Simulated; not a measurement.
# Nb5Mn6Ge5, a composed functional: a self-consistent calculation at fixed positions

Program: an electronic-structure code (development build), plane waves with its own PAW datasets. The system is an isolated atom, molecule or cluster in a periodic box.

## Input

Lengths are in Å, energies in eV and positions fractional. Keys for the starting density, mixing and convergence are left out.

```yaml
crystal:
  lattice:
    - [14.035018, 0.0, 0.0]
    - [0.0, 13.915065, 0.0]
    - [0.0, 0.0, 14.22245]
  atoms:
    - { symbol: Nb, position: [0.306513272, 0.368575712, 0.490084356] }
    - { symbol: Mn, position: [0.470008361, 0.309155526, 0.588727737] }
    - { symbol: Mn, position: [0.319189746, 0.516715363, 0.622013552] }
    - { symbol: Nb, position: [0.673170829, 0.606253333, 0.657713848] }
    - { symbol: Nb, position: [0.501063536, 0.505559903, 0.519943007] }
    - { symbol: Nb, position: [0.675210433, 0.647336509, 0.420001767] }
    - { symbol: Mn, position: [0.62563341, 0.412780926, 0.660697731] }
    - { symbol: Mn, position: [0.610535796, 0.446717783, 0.36370842] }
    - { symbol: Ge, position: [0.479167337, 0.345019062, 0.422385359] }
    - { symbol: Ge, position: [0.693486728, 0.480686381, 0.51219708] }
    - { symbol: Ge, position: [0.460631414, 0.442973706, 0.697526139] }
    - { symbol: Mn, position: [0.478602768, 0.621207998, 0.695091688] }
    - { symbol: Mn, position: [0.464273181, 0.659282584, 0.393584385] }
    - { symbol: Ge, position: [0.329844502, 0.555587362, 0.454714825] }
    - { symbol: Ge, position: [0.539779329, 0.690844474, 0.550049231] }
    - { symbol: Nb, position: [0.411001403, 0.477378014, 0.302473861] }
kpoints:
  mp_grid: { grid: [1, 1, 1], shift: [0.0, 0.0, 0.0] }
magnetization:
  spin_polarized: false
scf:
  occupations: { method: fermi_dirac }
  lower_state_search: "off"
hamiltonian:
  pseudopotentials: { kind: paw }
  xc: { exchange: r2scan, correlation: pbe }
basis:
  ecutwfc: 500
```

## Result

- Free energy: -67707.2497 eV per cell, -4231.7031 eV per atom (its zero depends on the PAW datasets)
- Energy extrapolated to zero smearing: -67706.7933 eV per cell
- Valence electrons: 225
- k-points at the start of the run: 1
- Spin: not polarised

Electrons near each atom are the smooth valence density's integral over a sphere (radii in Å: Nb 1.40, Mn 1.40, Ge 1.40). The spheres may overlap, only waves up to 11 Å⁻¹ are summed, and the values aren't ionic charges.

| Atom | Electrons |
|---|---|
| Nb 1 | 11.11 |
| Mn 2 | 14.26 |
| Mn 3 | 14.23 |
| Nb 4 | 11.07 |
| Nb 5 | 11.25 |
| Nb 6 | 11.05 |
| Mn 7 | 14.25 |
| Mn 8 | 14.19 |
| Ge 9 | 13.17 |
| Ge 10 | 13.08 |
| Ge 11 | 13.13 |
| Mn 12 | 14.22 |
| Mn 13 | 14.17 |
| Ge 14 | 13.11 |
| Ge 15 | 13.11 |
| Nb 16 | 11.07 |

Long-wave Fourier components of the smooth valence density, as its integral over the cell times exp(-iG·r), in electrons:

| h k l | d, Å | Re | Im |
|---|---|---|---|
| 0 0 1 | 14.223 | -161 | 25.5 |
| 1 0 0 | 14.035 | -162 | 1.54 |
| 0 1 0 | 13.915 | -168 | 4.67 |
| 1 0 1 | 9.990 | 107 | -19.4 |
| 1 0 -1 | 9.990 | 117 | 18.6 |
| 0 1 1 | 9.946 | 117 | -21.9 |
| 0 1 -1 | 9.946 | 117 | 16.9 |
| 1 1 0 | 9.882 | 103 | -2.14 |
| 1 -1 0 | 9.882 | 129 | 2.22 |
| 1 1 1 | 8.115 | -61.7 | 13.3 |
| 1 1 -1 | 8.115 | -68.2 | -11.0 |
| 1 -1 1 | 8.115 | -85.9 | 13.4 |
| 1 -1 -1 | 8.115 | -92.1 | -15.6 |
| 0 0 2 | 7.111 | 37.8 | -15.5 |

This state isn't known to be the ground state.
